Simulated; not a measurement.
# Cu10Sb4Fe2, revPBE: a self-consistent calculation at fixed positions

Program: an electronic-structure code (development build), plane waves with its own PAW datasets. The cell is a known structure type with other elements put in, at an estimated volume. It was generated, and needn't be a real material.

## Input

Lengths are in Å, energies in eV and positions fractional. Keys for the starting density, mixing and convergence are left out.

```yaml
crystal:
  lattice:
    - [0.0, 0.0, 5.06738299]
    - [5.07520774, -5.07520774, 2.53369199]
    - [5.07520774, 5.07520774, -2.53369199]
  atoms:
    - { symbol: Cu, position: [0.75, 0.5, 0.5] }
    - { symbol: Cu, position: [0.25, 0.5, 0.5] }
    - { symbol: Sb, position: [0.6608, 0.5, 0.8216] }
    - { symbol: Sb, position: [0.1608, 0.1784, 0.5] }
    - { symbol: Sb, position: [0.3392, 0.5, 0.1784] }
    - { symbol: Sb, position: [0.8392, 0.8216, 0.5] }
    - { symbol: Cu, position: [0.2204, 0.8541, 0.2949] }
    - { symbol: Cu, position: [0.0745, 0.7051, 0.8541] }
    - { symbol: Cu, position: [0.7796, 0.1459, 0.7051] }
    - { symbol: Cu, position: [0.9255, 0.2949, 0.1459] }
    - { symbol: Cu, position: [0.2796, 0.2949, 0.8541] }
    - { symbol: Cu, position: [0.4255, 0.8541, 0.7051] }
    - { symbol: Cu, position: [0.7204, 0.7051, 0.1459] }
    - { symbol: Cu, position: [0.5745, 0.1459, 0.2949] }
    - { symbol: Fe, position: [0.25, 0.0, 0.0] }
    - { symbol: Fe, position: [0.75, 0.0, 0.0] }
kpoints:
  mp_grid: { grid: [4, 3, 3], shift: [0.0, 0.5, 0.5] }
magnetization:
  spin_polarized: false
scf:
  occupations: { method: gaussian, width: 0.1055 }
  lower_state_search: "off"
hamiltonian:
  pseudopotentials: { kind: paw }
  xc: revpbe
basis:
  ecutwfc: 420
```

## Result

- Free energy: -101212.8840 eV per cell, -6325.8053 eV per atom (its zero depends on the PAW datasets)
- Energy extrapolated to zero smearing: -101212.8221 eV per cell
- Valence electrons: 282
- k-points at the start of the run: 14
- Spin: not polarised

Electrons near each atom are the smooth valence density's integral over a sphere (radii in Å: Cu 1.40, Sb 1.40, Fe 1.40). The spheres may overlap, only waves up to 11 Å⁻¹ are summed, and the values aren't ionic charges.

| Atom | Electrons |
|---|---|
| Cu 1 | 18.70 |
| Cu 2 | 18.70 |
| Sb 3 | 13.15 |
| Sb 4 | 13.15 |
| Sb 5 | 13.15 |
| Sb 6 | 13.15 |
| Cu 7 | 18.38 |
| Cu 8 | 18.38 |
| Cu 9 | 18.38 |
| Cu 10 | 18.38 |
| Cu 11 | 18.38 |
| Cu 12 | 18.38 |
| Cu 13 | 18.38 |
| Cu 14 | 18.38 |
| Fe 15 | 15.46 |
| Fe 16 | 15.46 |

Long-wave Fourier components of the smooth valence density, as its integral over the cell times exp(-iG·r), in electrons:

| h k l | d, Å | Re | Im |
|---|---|---|---|
| 0 0 1 | 7.177 | 2.64 | 0.00 |
| 0 1 0 | 7.177 | 2.64 | 0.00 |
| 0 1 1 | 5.075 | 18.2 | 0.00 |
| 0 1 -1 | 5.075 | 18.2 | 0.00 |
| 0 0 2 | 3.589 | -5.12 | 0.00 |
| 0 2 0 | 3.589 | -5.12 | 0.00 |
| 1 0 -2 | 3.381 | -8.76 | 0.00 |
| 1 0 1 | 3.381 | 8.75 | 0.00 |
| 1 1 1 | 3.381 | -8.75 | 0.00 |
| 1 1 -2 | 3.381 | 8.76 | 0.00 |
| 1 2 0 | 3.381 | 8.76 | 0.00 |
| 1 2 -1 | 3.381 | -8.76 | 0.00 |
| 1 -1 0 | 3.381 | -8.75 | 0.00 |
| 1 -1 -1 | 3.381 | 8.75 | 0.00 |

This state isn't known to be the ground state.
